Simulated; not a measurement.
# O2Er2Se, PBE: a self-consistent calculation at fixed positions

Program: an electronic-structure code (development build), plane waves with its own PAW datasets. The cell is disordered. It was generated, and needn't be a real material.

## Input

Lengths are in Å, energies in eV and positions fractional. Keys for the starting density, mixing and convergence are left out.

```yaml
crystal:
  lattice:
    - [4.31123, 0.372601, 0.164227]
    - [0.790174, 4.84515, 0.275251]
    - [0.784973, -0.971102, 4.356967]
  atoms:
    - { symbol: O, position: [0.865069, 0.128528, 0.754673] }
    - { symbol: O, position: [0.206812, 0.226142, 0.623808] }
    - { symbol: Er, position: [0.394905, 0.027249, 0.07136] }
    - { symbol: Er, position: [0.956012, 0.664456, 0.409297] }
    - { symbol: Se, position: [0.476399, 0.476971, 0.766285] }
kpoints:
  mp_grid: { grid: [5, 4, 4], shift: [0.0, 0.0, 0.5] }
magnetization:
  spin_polarized: false
scf:
  occupations: { method: fermi_dirac }
  lower_state_search: "off"
hamiltonian:
  pseudopotentials: { kind: paw }
  xc: pbe
basis:
  ecutwfc: 420
```

## Result

- Free energy: -30774.9011 eV per cell, -6154.9802 eV per atom (its zero depends on the PAW datasets)
- Energy extrapolated to zero smearing: -30774.3854 eV per cell
- Valence electrons: 72
- k-points at the start of the run: 40
- Spin: not polarised

Electrons near each atom are the smooth valence density's integral over a sphere (radii in Å: O 0.95, Er 1.40, Se 1.40). The spheres may overlap, only waves up to 11 Å⁻¹ are summed, and the values aren't ionic charges.

| Atom | Electrons |
|---|---|
| O 1 | 5.57 |
| O 2 | 5.58 |
| Er 3 | 20.11 |
| Er 4 | 20.07 |
| Se 5 | 15.31 |

Long-wave Fourier components of the smooth valence density, as its integral over the cell times exp(-iG·r), in electrons:

| h k l | d, Å | Re | Im |
|---|---|---|---|
| 0 1 0 | 4.682 | -0.31 | 1.53 |
| 0 0 1 | 4.372 | -1.10 | 4.90 |
| 1 0 0 | 4.082 | -4.97 | -8.82 |
| 1 1 0 | 3.617 | -14.1 | 5.23 |
| 0 1 -1 | 3.540 | 4.86 | -0.60 |
| 1 0 1 | 3.402 | -26.5 | -19.3 |
| 0 1 1 | 2.935 | 30.7 | -19.0 |
| 1 1 1 | 2.876 | 1.82 | 9.99 |
| 1 -1 0 | 2.724 | 1.17 | -18.7 |
| 1 1 -1 | 2.706 | 0.97 | -33.7 |
| 1 0 -1 | 2.689 | -21.8 | 0.90 |
| 1 -1 1 | 2.644 | -22.7 | 19.9 |
| 0 2 0 | 2.341 | 10.8 | -16.9 |
| 1 2 0 | 2.331 | -21.6 | -18.6 |

This state isn't known to be the ground state.
